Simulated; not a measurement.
# Bi4Cl4S4, PBE: a self-consistent calculation at fixed positions

Program: an electronic-structure code (development build), plane waves with its own PAW datasets. The cell is strained, with displaced atoms. It was generated, and needn't be a real material.

## Input

Lengths are in Å, energies in eV and positions fractional. Keys for the starting density, mixing and convergence are left out.

```yaml
crystal:
  lattice:
    - [7.790959, 0.02399, 0.00367]
    - [0.030751, 9.961408, 0.207621]
    - [0.001906, 0.084142, 3.921459]
  atoms:
    - { symbol: Bi, position: [0.134438, 0.145234, 0.26175] }
    - { symbol: Bi, position: [0.863234, 0.865189, 0.761826] }
    - { symbol: Bi, position: [0.632562, 0.3694, 0.253438] }
    - { symbol: Bi, position: [0.354361, 0.64125, 0.734236] }
    - { symbol: Cl, position: [0.511757, 0.781332, 0.242555] }
    - { symbol: Cl, position: [0.500179, 0.20851, 0.780617] }
    - { symbol: Cl, position: [0.014203, 0.697541, 0.243281] }
    - { symbol: Cl, position: [0.990417, 0.301548, 0.749731] }
    - { symbol: S, position: [0.777018, 0.046273, 0.232641] }
    - { symbol: S, position: [0.228884, 0.962639, 0.745241] }
    - { symbol: S, position: [0.278888, 0.468734, 0.246019] }
    - { symbol: S, position: [0.723391, 0.545731, 0.722073] }
kpoints:
  mp_grid: { grid: [3, 2, 5], shift: [0.0, 0.5, 0.5] }
magnetization:
  spin_polarized: false
scf:
  occupations: { method: fermi_dirac, width: 0.0343 }
  lower_state_search: "off"
hamiltonian:
  pseudopotentials: { kind: paw }
  xc: pbe
basis:
  ecutwfc: 420
```

## Result

- Free energy: -57518.1849 eV per cell, -4793.1821 eV per atom (its zero depends on the PAW datasets)
- Energy extrapolated to zero smearing: -57518.1849 eV per cell
- Valence electrons: 112
- k-points at the start of the run: 15
- Spin: not polarised

Electrons near each atom are the smooth valence density's integral over a sphere (radii in Å: Bi 1.40, Cl 1.28, S 1.32). The spheres may overlap, only waves up to 11 Å⁻¹ are summed, and the values aren't ionic charges.

| Atom | Electrons |
|---|---|
| Bi 1 | 12.57 |
| Bi 2 | 12.56 |
| Bi 3 | 12.60 |
| Bi 4 | 12.62 |
| Cl 5 | 6.24 |
| Cl 6 | 6.22 |
| Cl 7 | 6.20 |
| Cl 8 | 6.21 |
| S 9 | 5.18 |
| S 10 | 5.17 |
| S 11 | 5.24 |
| S 12 | 5.20 |

Long-wave Fourier components of the smooth valence density, as its integral over the cell times exp(-iG·r), in electrons:

| h k l | d, Å | Re | Im |
|---|---|---|---|
| 0 1 0 | 9.954 | -1.85 | 0.31 |
| 1 0 0 | 7.791 | 0.18 | -0.29 |
| 1 1 0 | 6.154 | 18.1 | 0.16 |
| 1 -1 0 | 6.117 | 16.8 | 1.03 |
| 0 2 0 | 4.977 | -10.1 | -1.35 |
| 1 2 0 | 4.206 | -23.7 | 1.11 |
| 1 -2 0 | 4.183 | 23.7 | 1.53 |
| 0 0 1 | 3.919 | -0.12 | -0.16 |
| 2 0 0 | 3.895 | -1.51 | -0.94 |
| 0 1 1 | 3.700 | -13.2 | 1.17 |
| 2 1 0 | 3.635 | -25.3 | -0.38 |
| 2 -1 0 | 3.620 | 24.6 | 2.66 |
| 0 1 -1 | 3.595 | 16.3 | -1.67 |
| 1 0 1 | 3.502 | -0.06 | 1.88 |

This state isn't known to be the ground state.
